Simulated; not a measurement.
# B2Zn2Na4Au4Lu2, a composed functional: a self-consistent calculation at fixed positions

Program: an electronic-structure code (development build), plane waves with its own PAW datasets. The cell is a stack of two films. It was generated, and needn't be a real material.

## Input

Lengths are in Å, energies in eV and positions fractional. Keys for the starting density, mixing and convergence are left out.

```yaml
crystal:
  lattice:
    - [8.483526, -0.044154, -0.091643]
    - [0.028223, -5.308121, -0.011191]
    - [-0.080138, 0.01531, 7.431207]
  atoms:
    - { symbol: B, position: [0.743879, 0.31136, 0.293948] }
    - { symbol: B, position: [0.239106, 0.81646, 0.325436] }
    - { symbol: Zn, position: [0.245577, 0.55479, 0.062324] }
    - { symbol: Zn, position: [0.240179, 0.072342, 0.077379] }
    - { symbol: Na, position: [0.412868, 0.31353, 0.411339] }
    - { symbol: Na, position: [0.568618, 0.805805, 0.204613] }
    - { symbol: Na, position: [0.916496, 0.814125, 0.210245] }
    - { symbol: Na, position: [0.07669, 0.322843, 0.41299] }
    - { symbol: Au, position: [0.673956, 0.487124, 0.632804] }
    - { symbol: Au, position: [0.671839, 0.995683, 0.647676] }
    - { symbol: Au, position: [0.303925, 0.751223, 0.823961] }
    - { symbol: Au, position: [0.047436, 0.258302, 0.833547] }
    - { symbol: Lu, position: [0.95114, 0.754174, 0.822137] }
    - { symbol: Lu, position: [0.397471, 0.247556, 0.83126] }
kpoints:
  mp_grid: { grid: [2, 4, 3], shift: [0.0, 0.5, 0.5] }
magnetization:
  spin_polarized: false
scf:
  occupations: { method: fermi_dirac, width: 0.1262 }
  lower_state_search: "off"
hamiltonian:
  pseudopotentials: { kind: paw }
  xc: { exchange: { pbe: 0.29, rpbe: 0.71 }, correlation: pbe }
basis:
  ecutwfc: 420
```

## Result

- Free energy: -95025.3858 eV per cell, -6787.5276 eV per atom (its zero depends on the PAW datasets)
- Energy extrapolated to zero smearing: -95025.1773 eV per cell
- Valence electrons: 192
- k-points at the start of the run: 12
- Spin: not polarised

Electrons near each atom are the smooth valence density's integral over a sphere (radii in Å: B 1.15, Zn 1.40, Na 1.40, Au 1.40, Lu 1.40). The spheres may overlap, only waves up to 11 Å⁻¹ are summed, and the values aren't ionic charges.

| Atom | Electrons |
|---|---|
| B 1 | 2.04 |
| B 2 | 2.24 |
| Zn 3 | 11.88 |
| Zn 4 | 11.56 |
| Na 5 | 8.33 |
| Na 6 | 8.24 |
| Na 7 | 8.30 |
| Na 8 | 8.25 |
| Au 9 | 17.82 |
| Au 10 | 17.82 |
| Au 11 | 18.14 |
| Au 12 | 17.91 |
| Lu 13 | 22.80 |
| Lu 14 | 22.99 |

Long-wave Fourier components of the smooth valence density, as its integral over the cell times exp(-iG·r), in electrons:

| h k l | d, Å | Re | Im |
|---|---|---|---|
| 1 0 0 | 8.482 | -0.89 | -20.8 |
| 0 0 1 | 7.430 | 24.2 | 59.2 |
| 1 0 -1 | 5.649 | 20.8 | -41.7 |
| 1 0 1 | 5.530 | 11.0 | -41.3 |
| 0 1 0 | 5.308 | -0.90 | -1.71 |
| 1 1 0 | 4.521 | -18.9 | 20.7 |
| 1 -1 0 | 4.478 | 17.7 | -11.7 |
| 0 1 -1 | 4.327 | 1.85 | 14.4 |
| 0 1 1 | 4.311 | 11.9 | 11.2 |
| 2 0 0 | 4.241 | -1.44 | 6.63 |
| 1 1 -1 | 3.888 | 10.5 | 7.38 |
| 1 -1 -1 | 3.849 | -13.1 | -4.28 |
| 1 1 1 | 3.837 | -16.4 | 5.69 |
| 1 -1 1 | 3.822 | 18.8 | -7.28 |

This state isn't known to be the ground state.
